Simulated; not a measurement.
# GaPSb2In2, a composed functional: a self-consistent calculation at fixed positions

Program: an electronic-structure code (development build), plane waves with its own PAW datasets. The cell is a stack of two films. It was generated, and needn't be a real material.

## Input

Lengths are in Å, energies in eV and positions fractional. Keys for the starting density, mixing and convergence are left out.

```yaml
crystal:
  lattice:
    - [4.338766, -0.002068, -0.031066]
    - [2.167592, 3.695822, 0.035783]
    - [-0.089638, 0.170974, 12.04229]
  atoms:
    - { symbol: Ga, position: [0.090305, 0.9299, 0.176746] }
    - { symbol: P, position: [0.042867, 0.973208, 0.031263] }
    - { symbol: Sb, position: [0.990147, 0.661698, 0.459224] }
    - { symbol: Sb, position: [0.309071, 0.000339, 0.807013] }
    - { symbol: In, position: [0.652134, 0.336398, 0.371703] }
    - { symbol: In, position: [0.977535, 0.677123, 0.731848] }
kpoints:
  mp_grid: { grid: [5, 5, 2], shift: [0.0, 0.5, 0.5] }
magnetization:
  spin_polarized: false
scf:
  occupations: { method: fermi_dirac, width: 0.0805 }
  lower_state_search: "off"
hamiltonian:
  pseudopotentials: { kind: paw }
  xc: { exchange: r2scan, correlation: pbe }
basis:
  ecutwfc: 500
```

## Result

- Free energy: -28763.5999 eV per cell, -4793.9333 eV per atom (its zero depends on the PAW datasets)
- Energy extrapolated to zero smearing: -28763.5811 eV per cell
- Valence electrons: 74
- k-points at the start of the run: 25
- Spin: not polarised

Electrons near each atom are the smooth valence density's integral over a sphere (radii in Å: Ga 1.40, P 1.39, Sb 1.40, In 1.40). The spheres may overlap, only waves up to 11 Å⁻¹ are summed, and the values aren't ionic charges.

| Atom | Electrons |
|---|---|
| Ga 1 | 12.51 |
| P 2 | 5.07 |
| Sb 3 | 13.21 |
| Sb 4 | 13.22 |
| In 5 | 11.52 |
| In 6 | 11.58 |

Long-wave Fourier components of the smooth valence density, as its integral over the cell times exp(-iG·r), in electrons:

| h k l | d, Å | Re | Im |
|---|---|---|---|
| 0 0 1 | 12.038 | -8.62 | 0.96 |
| 0 0 2 | 6.019 | -12.9 | 12.4 |
| 0 0 3 | 4.013 | -15.0 | -27.6 |
| 1 0 0 | 3.743 | 21.4 | -6.59 |
| 1 1 0 | 3.740 | 6.58 | 5.27 |
| 0 1 0 | 3.696 | 7.94 | 13.8 |
| 1 0 -1 | 3.601 | -10.7 | -10.1 |
| 1 1 1 | 3.574 | 8.74 | -35.6 |
| 1 1 -1 | 3.570 | 2.51 | 8.98 |
| 0 1 1 | 3.561 | 11.4 | -0.09 |
| 1 0 1 | 3.547 | 5.37 | -13.7 |
| 0 1 -1 | 3.506 | 25.1 | -3.54 |
| 1 0 -2 | 3.217 | 5.28 | 19.4 |
| 0 1 2 | 3.190 | -3.28 | -8.94 |

This state isn't known to be the ground state.
